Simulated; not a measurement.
# NCAsH3F, PBE: a self-consistent calculation at fixed positions

Program: an electronic-structure code (development build), plane waves with its own PAW datasets. The system is an isolated atom, molecule or cluster in a periodic box.

## Input

Lengths are in Å, energies in eV and positions fractional. Keys for the starting density, mixing and convergence are left out.

```yaml
crystal:
  lattice:
    - [11.80152, 0.0, 0.0]
    - [0.0, 13.144915, 0.0]
    - [0.0, 0.0, 10.94401]
  atoms:
    - { symbol: "N", position: [0.455809736, 0.534696954, 0.418197525] }
    - { symbol: C, position: [0.450391907, 0.602966696, 0.499607145] }
    - { symbol: As, position: [0.571206317, 0.438859232, 0.412678293] }
    - { symbol: H, position: [0.382692677, 0.656418063, 0.502606431] }
    - { symbol: F, position: [0.531648679, 0.601969456, 0.587321707] }
    - { symbol: H, position: [0.617307323, 0.44515381, 0.534677595] }
    - { symbol: H, position: [0.496469312, 0.343581937, 0.433589336] }
kpoints:
  mp_grid: { grid: [1, 1, 1], shift: [0.0, 0.0, 0.0] }
magnetization:
  spin_polarized: false
scf:
  occupations: { method: fermi_dirac }
  lower_state_search: "off"
hamiltonian:
  pseudopotentials: { kind: paw }
  xc: pbe
basis:
  ecutwfc: 420
```

## Result

- Free energy: -6345.0348 eV per cell, -906.4335 eV per atom (its zero depends on the PAW datasets)
- Energy extrapolated to zero smearing: -6345.0348 eV per cell
- Valence electrons: 34
- k-points at the start of the run: 1
- Spin: not polarised

Electrons near each atom are the smooth valence density's integral over a sphere (radii in Å: N 1.02, C 1.06, As 1.40, H 0.66, F 0.96). The spheres may overlap, only waves up to 11 Å⁻¹ are summed, and the values aren't ionic charges.

| Atom | Electrons |
|---|---|
| N 1 | 5.30 |
| C 2 | 5.14 |
| As 3 | 14.63 |
| H 4 | 0.89 |
| F 5 | 6.82 |
| H 6 | 0.76 |
| H 7 | 0.68 |

Long-wave Fourier components of the smooth valence density, as the integral over the cell of the density times exp(-iG·r), in electrons:

| h k l | d, Å | Re | Im |
|---|---|---|---|
| 0 1 0 | 13.145 | -29.0 | 1.68 |
| 1 0 0 | 11.802 | -30.6 | 5.13 |
| 0 0 1 | 10.944 | -28.9 | -6.58 |
| 1 1 0 | 8.782 | 29.2 | -6.65 |
| 1 -1 0 | 8.782 | 23.0 | -2.92 |
| 0 1 1 | 8.411 | 20.0 | 4.61 |
| 0 1 -1 | 8.411 | 29.2 | -8.13 |
| 1 0 1 | 8.025 | 27.6 | 1.59 |
| 1 0 -1 | 8.025 | 24.4 | -9.67 |
| 1 1 1 | 6.849 | -22.1 | -1.49 |
| 1 1 -1 | 6.849 | -27.5 | 12.8 |
| 1 -1 1 | 6.849 | -25.1 | -1.84 |
| 1 -1 -1 | 6.849 | -13.6 | 5.77 |
| 0 2 0 | 6.572 | 16.9 | -1.62 |

This state isn't known to be the ground state.
